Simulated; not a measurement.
# TbS2Rb, PBE: a self-consistent calculation at fixed positions

Program: an electronic-structure code (development build), plane waves with its own PAW datasets. The cell is a known structure type with other elements put in, then strained and with its atoms displaced. It was generated, and needn't be a real material.

## Input

Lengths are in Å, energies in eV and positions fractional. Keys for the starting density, mixing and convergence are left out.

```yaml
crystal:
  lattice:
    - [2.142312, 3.485249, 0.1291]
    - [-1.887295, 3.338015, 0.040501]
    - [-1.804521, 1.249019, 7.744143]
  atoms:
    - { symbol: Tb, position: [0.530189, 0.983391, 0.492674] }
    - { symbol: S, position: [0.211049, 0.557208, 0.704367] }
    - { symbol: S, position: [0.697546, 0.474949, 0.337674] }
    - { symbol: Rb, position: [0.972321, 0.995951, 0.01278] }
kpoints:
  mp_grid: { grid: [5, 6, 3], shift: [0.5, 0.0, 0.0] }
magnetization:
  spin_polarized: true
scf:
  occupations: { method: fermi_dirac, width: 0.0305 }
hamiltonian:
  pseudopotentials: { kind: paw }
  xc: pbe
basis:
  ecutwfc: 420
```

## Result

- Free energy: -15021.3198 eV per cell, -3755.3299 eV per atom (its zero depends on the PAW datasets)
- Energy extrapolated to zero smearing: -15021.3194 eV per cell
- Valence electrons: 40
- k-points at the start of the run: 46
- Spin: collinear
- Total spin moment of the cell: about 6.0 μB

Electrons near each atom are the smooth valence density's integral over a sphere (radii in Å: Tb 1.40, S 1.32, Rb 1.40). The spheres may overlap, only waves up to 11 Å⁻¹ are summed, and the values aren't ionic charges. The spin moments are the program's own, from other spheres that don't overlap.

| Atom | Electrons | Spin moment, μB |
|---|---|---|
| Tb 1 | 16.97 | 5.79 |
| S 2 | 5.35 | 0.02 |
| S 3 | 5.63 | 0.01 |
| Rb 4 | 7.48 | 0.00 |

Long-wave Fourier components of the smooth valence density, as its integral over the cell times exp(-iG·r), in electrons:

| h k l | d, Å | Re | Im |
|---|---|---|---|
| 0 0 1 | 7.748 | -13.9 | -0.75 |
| 0 0 2 | 3.874 | 13.9 | 1.73 |
| 1 0 0 | 3.566 | -8.05 | 3.28 |
| 1 0 -1 | 3.360 | 11.5 | -4.12 |
| 1 1 0 | 3.344 | -5.81 | 2.36 |
| 0 1 1 | 3.316 | -6.49 | -2.35 |
| 1 1 1 | 3.307 | 10.7 | -0.29 |
| 0 1 0 | 3.234 | 10.8 | 2.00 |
| 1 0 1 | 3.131 | 21.7 | -0.45 |
| 0 1 2 | 2.892 | 18.8 | 0.09 |
| 1 1 -1 | 2.878 | 18.4 | 0.86 |
| 1 1 2 | 2.808 | -4.71 | -0.10 |
| 1 0 -2 | 2.754 | -3.85 | 6.10 |
| 0 1 -1 | 2.736 | -4.24 | -0.18 |

This state isn't known to be the ground state. An open f shell has many self-consistent states, and a run often ends in a higher one.
